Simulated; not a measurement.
# AlP, r2SCAN: a self-consistent calculation at fixed positions

Program: an electronic-structure code (development build), plane waves with its own PAW datasets. The system is an isolated atom, molecule or cluster in a periodic box.

## Input

Lengths are in Å, energies in eV and positions fractional. Keys for the starting density, mixing and convergence are left out.

```yaml
crystal:
  lattice:
    - [10.845842, 0.0, 0.0]
    - [0.0, 8.327244, 0.0]
    - [0.0, 0.0, 9.236456]
  atoms:
    - { symbol: Al, position: [0.600908288, 0.49848189, 0.560349339], spin: 4.0 }
    - { symbol: P, position: [0.399091712, 0.50151811, 0.439650661] }
kpoints:
  mp_grid: { grid: [1, 1, 1], shift: [0.0, 0.0, 0.0] }
magnetization:
  spin_polarized: true
scf:
  occupations: { method: fermi_dirac, width: 0.0807 }
hamiltonian:
  pseudopotentials: { kind: paw }
  xc: r2scan
basis:
  ecutwfc: 500
```

## Result

- Free energy: -1294.8555 eV per cell, -647.4278 eV per atom (its zero depends on the PAW datasets)
- Energy extrapolated to zero smearing: -1294.8513 eV per cell
- Valence electrons: 8
- k-points at the start of the run: 1
- Spin: collinear
- Total spin moment of the cell: about 2.0 μB

Electrons near each atom are the smooth valence density's integral over a sphere (radii in Å: Al 1.40, P 1.39). The spheres may overlap, only waves up to 11 Å⁻¹ are summed, and the values aren't ionic charges. The spin moments are the program's own, from other spheres that don't overlap.

| Atom | Electrons | Spin moment, μB |
|---|---|---|
| Al 1 | 1.68 | 0.03 |
| P 2 | 4.00 | 0.85 |

Long-wave Fourier components of the smooth valence density, as its integral over the cell times exp(-iG·r), in electrons:

| h k l | d, Å | Re | Im |
|---|---|---|---|
| 1 0 0 | 10.846 | -5.69 | -1.28 |
| 0 0 1 | 9.236 | -6.44 | -0.80 |
| 0 1 0 | 8.327 | -6.79 | 0.02 |
| 1 0 1 | 7.032 | 3.11 | 1.78 |
| 1 0 -1 | 7.032 | 6.13 | 0.48 |
| 1 1 0 | 6.605 | 4.89 | 1.18 |
| 1 -1 0 | 6.605 | 4.82 | 1.21 |
| 0 1 1 | 6.185 | 5.51 | 0.72 |
| 0 1 -1 | 6.185 | 5.46 | -0.76 |
| 2 0 0 | 5.423 | 1.40 | 1.97 |
| 1 1 1 | 5.373 | -2.72 | -1.64 |
| 1 1 -1 | 5.373 | -5.25 | -0.43 |
| 1 -1 1 | 5.373 | -2.63 | -1.66 |
| 1 -1 -1 | 5.373 | -5.22 | -0.47 |

This state isn't known to be the ground state.
